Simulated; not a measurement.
# Pd4Sm2Al6, PBE: a self-consistent calculation at fixed positions

Program: an electronic-structure code (development build), plane waves with its own PAW datasets. The cell is strained, with displaced atoms. It was generated, and needn't be a real material.

## Input

Lengths are in Å, energies in eV and positions fractional. Keys for the starting density, mixing and convergence are left out.

```yaml
crystal:
  lattice:
    - [2.722238, 4.849382, 0.048929]
    - [-2.57719, 4.809472, 4.112015]
    - [2.772128, -4.834352, 4.265417]
  atoms:
    - { symbol: Pd, position: [0.34606, 0.655358, 0.35013] }
    - { symbol: Pd, position: [0.316109, 0.162646, 0.843208] }
    - { symbol: Pd, position: [0.660442, 0.821767, 0.144783] }
    - { symbol: Pd, position: [0.653526, 0.35113, 0.679855] }
    - { symbol: Sm, position: [0.99825, 0.027642, 0.018784] }
    - { symbol: Sm, position: [0.010796, 0.497573, 0.517734] }
    - { symbol: Al, position: [0.46861, 0.537681, 0.999984] }
    - { symbol: Al, position: [0.468808, 0.021291, 0.501708] }
    - { symbol: Al, position: [0.490909, 0.216949, 0.267262] }
    - { symbol: Al, position: [0.485189, 0.728618, 0.769305] }
    - { symbol: Al, position: [0.034655, 0.467912, 0.9823] }
    - { symbol: Al, position: [0.976433, 0.038052, 0.497836] }
kpoints:
  mp_grid: { grid: [4, 3, 3], shift: [0.0, 0.5, 0.0] }
magnetization:
  spin_polarized: false
scf:
  occupations: { method: fermi_dirac }
  lower_state_search: "off"
hamiltonian:
  pseudopotentials: { kind: paw }
  xc: pbe
basis:
  ecutwfc: 420
```

## Result

- Free energy: -47604.3090 eV per cell, -3967.0257 eV per atom (its zero depends on the PAW datasets)
- Energy extrapolated to zero smearing: -47603.4719 eV per cell
- Valence electrons: 122
- k-points at the start of the run: 19
- Spin: not polarised

Electrons near each atom are the smooth valence density's integral over a sphere (radii in Å: Pd 1.40, Sm 1.40, Al 1.40). The spheres may overlap, only waves up to 11 Å⁻¹ are summed, and the values aren't ionic charges.

| Atom | Electrons |
|---|---|
| Pd 1 | 17.34 |
| Pd 2 | 17.55 |
| Pd 3 | 17.50 |
| Pd 4 | 17.58 |
| Sm 5 | 13.67 |
| Sm 6 | 13.67 |
| Al 7 | 2.38 |
| Al 8 | 2.22 |
| Al 9 | 2.40 |
| Al 10 | 2.51 |
| Al 11 | 2.47 |
| Al 12 | 2.26 |

Long-wave Fourier components of the smooth valence density, as its integral over the cell times exp(-iG·r), in electrons:

| h k l | d, Å | Re | Im |
|---|---|---|---|
| 0 0 1 | 6.385 | 2.46 | 2.39 |
| 0 1 0 | 6.114 | -3.20 | -2.06 |
| 1 1 -1 | 4.835 | -12.1 | -3.27 |
| 1 0 0 | 4.730 | -10.2 | -2.83 |
| 0 1 -1 | 4.689 | -4.35 | 1.65 |
| 1 1 0 | 4.671 | 0.02 | -5.85 |
| 1 0 -1 | 4.591 | -0.15 | 2.05 |
| 0 1 1 | 4.185 | 70.8 | -4.88 |
| 1 1 -2 | 3.356 | -3.88 | -2.63 |
| 1 0 1 | 3.315 | 0.70 | 2.66 |
| 1 2 -1 | 3.304 | 0.35 | -1.44 |
| 1 -1 0 | 3.210 | 4.90 | 3.32 |
| 1 1 1 | 3.195 | -6.93 | -4.72 |
| 0 0 2 | 3.192 | -0.14 | -1.96 |

This state isn't known to be the ground state.
